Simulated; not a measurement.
# PrCd2, PBE: a self-consistent calculation at fixed positions

Program: an electronic-structure code (development build), plane waves with its own PAW datasets. The cell is a known structure type with other elements put in, then strained and with its atoms displaced. It was generated, and needn't be a real material.

## Input

Lengths are in Å, energies in eV and positions fractional. Keys for the starting density, mixing and convergence are left out.

```yaml
crystal:
  lattice:
    - [2.482513, 4.363502, -0.004257]
    - [-2.499413, 4.373259, 0.024503]
    - [-0.019974, 0.008118, 3.471774]
  atoms:
    - { symbol: Pr, position: [0.006306, 0.039611, 0.968885] }
    - { symbol: Cd, position: [0.336826, 0.335017, 0.458915] }
    - { symbol: Cd, position: [0.641759, 0.656533, 0.597533] }
kpoints:
  mp_grid: { grid: [4, 4, 5], shift: [0.0, 0.0, 0.0] }
magnetization:
  spin_polarized: true
scf:
  occupations: { method: fermi_dirac }
hamiltonian:
  pseudopotentials: { kind: paw }
  xc: pbe
basis:
  ecutwfc: 420
```

## Result

- Free energy: -23444.1143 eV per cell, -7814.7048 eV per atom (its zero depends on the PAW datasets)
- Energy extrapolated to zero smearing: -23444.0122 eV per cell
- Valence electrons: 53
- k-points at the start of the run: 42
- Spin: collinear
- Total spin moment of the cell: about 2.5 μB

Electrons near each atom are the smooth valence density's integral over a sphere (radii in Å: Pr 1.40, Cd 1.40). The spheres may overlap, only waves up to 11 Å⁻¹ are summed, and the values aren't ionic charges. The spin moments are the program's own, from other spheres that don't overlap.

| Atom | Electrons | Spin moment, μB |
|---|---|---|
| Pr 1 | 10.50 | 2.23 |
| Cd 2 | 18.82 | 0.00 |
| Cd 3 | 18.86 | 0.01 |

Long-wave Fourier components of the smooth valence density, as its integral over the cell times exp(-iG·r), in electrons:

| h k l | d, Å | Re | Im |
|---|---|---|---|
| 1 1 0 | 4.368 | -4.55 | -3.62 |
| 0 1 0 | 4.335 | -9.24 | -2.55 |
| 1 0 0 | 4.320 | -10.4 | -1.60 |
| 0 0 1 | 3.472 | -19.7 | 6.04 |
| 0 1 1 | 2.726 | 7.94 | -0.70 |
| 1 1 1 | 2.724 | 23.3 | -1.96 |
| 1 0 -1 | 2.716 | 25.7 | 4.14 |
| 1 1 -1 | 2.712 | 3.33 | -2.50 |
| 1 0 1 | 2.696 | 9.06 | 0.28 |
| 0 1 -1 | 2.694 | 24.7 | 2.21 |
| 1 2 0 | 2.518 | 26.6 | 0.59 |
| 2 1 0 | 2.510 | 26.5 | 2.29 |
| 1 -1 0 | 2.491 | 27.2 | 1.80 |
| 2 2 0 | 2.184 | -11.3 | -4.41 |

This state isn't known to be the ground state. An open f shell has many self-consistent states, and a run often ends in a higher one.
